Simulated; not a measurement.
# Ho2Nb2F6, PBE: a self-consistent calculation at fixed positions

Program: an electronic-structure code (development build), plane waves with its own PAW datasets. The cell is a known structure type with other elements put in, at an estimated volume. It was generated, and needn't be a real material.

## Input

Lengths are in Å, energies in eV and positions fractional. Keys for the starting density, mixing and convergence are left out.

```yaml
crystal:
  lattice:
    - [4.00495358, 4.00495358, 0.0]
    - [4.00495358, -4.00495358, 0.0]
    - [0.0, 0.0, 4.00495358]
  atoms:
    - { symbol: Ho, position: [0.0, 0.5, 0.5] }
    - { symbol: Ho, position: [0.5, 0.0, 0.5] }
    - { symbol: Nb, position: [0.0, 0.0, 0.0] }
    - { symbol: Nb, position: [0.5, 0.5, 0.0] }
    - { symbol: F, position: [0.25, 0.25, 0.0] }
    - { symbol: F, position: [0.75, 0.75, 0.0] }
    - { symbol: F, position: [0.25, 0.75, 0.0] }
    - { symbol: F, position: [0.75, 0.25, 0.0] }
    - { symbol: F, position: [0.0, 0.0, 0.5] }
    - { symbol: F, position: [0.5, 0.5, 0.5] }
kpoints:
  mp_grid: { grid: [3, 3, 5], shift: [0.5, 0.5, 0.0] }
magnetization:
  spin_polarized: true
scf:
  occupations: { method: fermi_dirac }
hamiltonian:
  pseudopotentials: { kind: paw }
  xc: pbe
basis:
  ecutwfc: 420
```

## Result

- Free energy: -36590.6812 eV per cell, -3659.0681 eV per atom (its zero depends on the PAW datasets)
- Energy extrapolated to zero smearing: -36590.5785 eV per cell
- Valence electrons: 110
- k-points at the start of the run: 23 (the crystal's symmetry wasn't imposed)
- Spin: collinear
- Total spin moment of the cell: about 7.0 μB

Electrons near each atom are the smooth valence density's integral over a sphere (radii in Å: Ho 1.40, Nb 1.40, F 0.96). The spheres may overlap, only waves up to 11 Å⁻¹ are summed, and the values aren't ionic charges. The spin moments are the program's own, from other spheres that don't overlap.

| Atom | Electrons | Spin moment, μB |
|---|---|---|
| Ho 1 | 19.00 | 3.21 |
| Ho 2 | 19.00 | 3.21 |
| Nb 3 | 12.30 | -0.98 |
| Nb 4 | 12.29 | 0.97 |
| F 5 | 6.82 | 0.01 |
| F 6 | 6.82 | 0.01 |
| F 7 | 6.82 | 0.01 |
| F 8 | 6.82 | 0.01 |
| F 9 | 6.83 | -0.08 |
| F 10 | 6.83 | 0.11 |

Long-wave Fourier components of the smooth valence density, as its integral over the cell times exp(-iG·r), in electrons:

| h k l | d, Å | Re | Im |
|---|---|---|---|
| 0 0 1 | 4.005 | -2.24 | 0.00 |
| 1 1 0 | 4.005 | -2.21 | 0.00 |
| 1 -1 0 | 4.005 | -2.21 | 0.00 |
| 0 2 0 | 2.832 | 28.8 | 0.00 |
| 1 1 1 | 2.832 | 28.7 | 0.00 |
| 1 1 -1 | 2.832 | 28.7 | 0.00 |
| 1 -1 1 | 2.832 | 28.7 | 0.00 |
| 1 -1 -1 | 2.832 | 28.7 | 0.00 |
| 2 0 0 | 2.832 | 28.8 | 0.00 |
| 0 2 1 | 2.312 | -39.7 | 0.00 |
| 0 2 -1 | 2.312 | -39.7 | 0.00 |
| 2 0 1 | 2.312 | -39.7 | 0.00 |
| 2 0 -1 | 2.312 | -39.7 | 0.00 |
| 0 0 2 | 2.002 | 50.5 | 0.00 |

This state isn't known to be the ground state. An open f shell has many self-consistent states, and a run often ends in a higher one.
